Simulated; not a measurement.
# HoSbPt, PBE: a self-consistent calculation at fixed positions

Program: an electronic-structure code (development build), plane waves with its own PAW datasets. The cell is a known structure type with other elements put in, then strained and with its atoms displaced. It was generated, and needn't be a real material.

## Input

Lengths are in Å, energies in eV and positions fractional. Keys for the starting density, mixing and convergence are left out.

```yaml
crystal:
  lattice:
    - [0.024575, 3.204349, 3.225489]
    - [3.150565, 0.040757, 3.209307]
    - [3.143986, 3.181588, 0.047337]
  atoms:
    - { symbol: Ho, position: [0.51083, 0.479396, 0.530343] }
    - { symbol: Sb, position: [0.048638, 0.005387, 0.977596] }
    - { symbol: Pt, position: [0.255615, 0.237137, 0.242074] }
kpoints:
  mp_grid: { grid: [5, 5, 5], shift: [0.0, 0.5, 0.0] }
magnetization:
  spin_polarized: false
scf:
  occupations: { method: fermi_dirac }
  lower_state_search: "off"
hamiltonian:
  pseudopotentials: { kind: paw }
  xc: pbe
basis:
  ecutwfc: 420
```

## Result

- Free energy: -30326.7643 eV per cell, -10108.9214 eV per atom (its zero depends on the PAW datasets)
- Energy extrapolated to zero smearing: -30326.4197 eV per cell
- Valence electrons: 54
- k-points at the start of the run: 63
- Spin: not polarised

Electrons near each atom are the smooth valence density's integral over a sphere (radii in Å: Ho 1.40, Sb 1.40, Pt 1.40). The spheres may overlap, only waves up to 11 Å⁻¹ are summed, and the values aren't ionic charges.

| Atom | Electrons |
|---|---|
| Ho 1 | 19.26 |
| Sb 2 | 13.36 |
| Pt 3 | 17.34 |

Long-wave Fourier components of the smooth valence density, as its integral over the cell times exp(-iG·r), in electrons:

| h k l | d, Å | Re | Im |
|---|---|---|---|
| 1 1 1 | 3.700 | -6.39 | 12.7 |
| 1 0 0 | 3.662 | -5.94 | -14.8 |
| 0 1 0 | 3.638 | -3.89 | -15.0 |
| 0 0 1 | 3.627 | -4.21 | -8.34 |
| 1 1 0 | 3.193 | 11.4 | -2.77 |
| 1 0 1 | 3.172 | 11.4 | -5.31 |
| 0 1 1 | 3.135 | 11.9 | -1.36 |
| 2 1 1 | 2.273 | 24.3 | -4.89 |
| 1 2 1 | 2.248 | 24.7 | -0.17 |
| 1 1 2 | 2.236 | 24.2 | -2.60 |
| 0 1 -1 | 2.228 | 24.1 | 2.41 |
| 1 0 -1 | 2.226 | 23.9 | -2.20 |
| 1 -1 0 | 2.224 | 24.2 | -4.71 |
| 2 2 1 | 1.938 | -3.32 | -8.13 |

This state isn't known to be the ground state.
